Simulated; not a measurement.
# HfF2, PBE: a self-consistent calculation at fixed positions

Program: an electronic-structure code (development build), plane waves with its own PAW datasets. The cell is a known structure type with other elements put in, at an estimated volume. It was generated, and needn't be a real material.

## Input

Lengths are in Å, energies in eV and positions fractional. Keys for the starting density, mixing and convergence are left out.

```yaml
crystal:
  lattice:
    - [0.0, 2.755576, 2.755576]
    - [2.755576, 0.0, 2.755576]
    - [2.755576, 2.755576, 0.0]
  atoms:
    - { symbol: Hf, position: [0.0, 0.0, 0.0] }
    - { symbol: F, position: [0.25, 0.25, 0.25] }
    - { symbol: F, position: [0.75, 0.75, 0.75] }
kpoints:
  mp_grid: { grid: [6, 6, 6], shift: [0.0, 0.0, 0.0] }
magnetization:
  spin_polarized: false
scf:
  occupations: { method: fermi_dirac }
  lower_state_search: "off"
hamiltonian:
  pseudopotentials: { kind: paw }
  xc: pbe
basis:
  ecutwfc: 420
```

## Result

- Free energy: -17338.6130 eV per cell, -5779.5377 eV per atom (its zero depends on the PAW datasets)
- Energy extrapolated to zero smearing: -17338.5707 eV per cell
- Valence electrons: 40
- k-points at the start of the run: 16
- Spin: not polarised

Electrons near each atom are the smooth valence density's integral over a sphere (radii in Å: Hf 1.40, F 0.96). The spheres may overlap, only waves up to 11 Å⁻¹ are summed, and the values aren't ionic charges.

| Atom | Electrons |
|---|---|
| Hf 1 | 23.72 |
| F 2 | 6.72 |
| F 3 | 6.72 |

Long-wave Fourier components of the smooth valence density, as its integral over the cell times exp(-iG·r), in electrons:

| h k l | d, Å | Re | Im |
|---|---|---|---|
| 0 0 1 | 3.182 | 17.9 | 0.00 |
| 0 1 0 | 3.182 | 17.9 | 0.00 |
| 1 0 0 | 3.182 | 17.9 | 0.00 |
| 1 1 1 | 3.182 | 17.9 | 0.00 |
| 0 1 1 | 2.756 | 6.12 | 0.00 |
| 1 0 1 | 2.756 | 6.12 | 0.00 |
| 1 1 0 | 2.756 | 6.12 | 0.00 |
| 0 1 -1 | 1.948 | 19.6 | 0.00 |
| 1 0 -1 | 1.948 | 19.6 | 0.00 |
| 1 1 2 | 1.948 | 19.6 | 0.00 |
| 1 2 1 | 1.948 | 19.6 | 0.00 |
| 1 -1 0 | 1.948 | 19.6 | 0.00 |
| 2 1 1 | 1.948 | 19.6 | 0.00 |
| 0 1 2 | 1.662 | 9.43 | 0.00 |

This state isn't known to be the ground state.
